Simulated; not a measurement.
# AgAs, PBE: a self-consistent calculation at fixed positions

Program: an electronic-structure code (development build), plane waves with its own PAW datasets. The cell is a known structure type with other elements put in, at an estimated volume. It was generated, and needn't be a real material.

## Input

Lengths are in Å, energies in eV and positions fractional. Keys for the starting density, mixing and convergence are left out.

```yaml
crystal:
  lattice:
    - [0.0, 2.778437, 2.778437]
    - [2.778437, 0.0, 2.778437]
    - [2.778437, 2.778437, 0.0]
  atoms:
    - { symbol: Ag, position: [0.5, 0.5, 0.5] }
    - { symbol: As, position: [0.0, 0.0, 0.0] }
kpoints:
  mp_grid: { grid: [6, 6, 6], shift: [0.0, 0.0, 0.0] }
magnetization:
  spin_polarized: false
scf:
  occupations: { method: methfessel_paxton, width: 0.0107 }
  lower_state_search: "off"
hamiltonian:
  pseudopotentials: { kind: paw }
  xc: pbe
basis:
  ecutwfc: 420
```

## Result

- Free energy: -12446.0644 eV per cell, -6223.0322 eV per atom (its zero depends on the PAW datasets)
- Energy extrapolated to zero smearing: -12446.0643 eV per cell
- Valence electrons: 34
- k-points at the start of the run: 16
- Spin: not polarised

Electrons near each atom are the smooth valence density's integral over a sphere (radii in Å: Ag 1.40, As 1.40). The spheres may overlap, only waves up to 11 Å⁻¹ are summed, and the values aren't ionic charges.

| Atom | Electrons |
|---|---|
| Ag 1 | 18.01 |
| As 2 | 13.80 |

Long-wave Fourier components of the smooth valence density, as its integral over the cell times exp(-iG·r), in electrons:

| h k l | d, Å | Re | Im |
|---|---|---|---|
| 0 0 1 | 3.208 | -2.77 | 0.00 |
| 0 1 0 | 3.208 | -2.77 | 0.00 |
| 1 0 0 | 3.208 | -2.77 | 0.00 |
| 1 1 1 | 3.208 | -2.77 | 0.00 |
| 0 1 1 | 2.778 | 21.3 | 0.00 |
| 1 0 1 | 2.778 | 21.3 | 0.00 |
| 1 1 0 | 2.778 | 21.3 | 0.00 |
| 0 1 -1 | 1.965 | 15.2 | 0.00 |
| 1 0 -1 | 1.965 | 15.2 | 0.00 |
| 1 1 2 | 1.965 | 15.2 | 0.00 |
| 1 -1 0 | 1.965 | 15.2 | 0.00 |
| 1 2 1 | 1.965 | 15.2 | 0.00 |
| 2 1 1 | 1.965 | 15.2 | 0.00 |
| 0 1 2 | 1.675 | -0.43 | 0.00 |

This state isn't known to be the ground state.
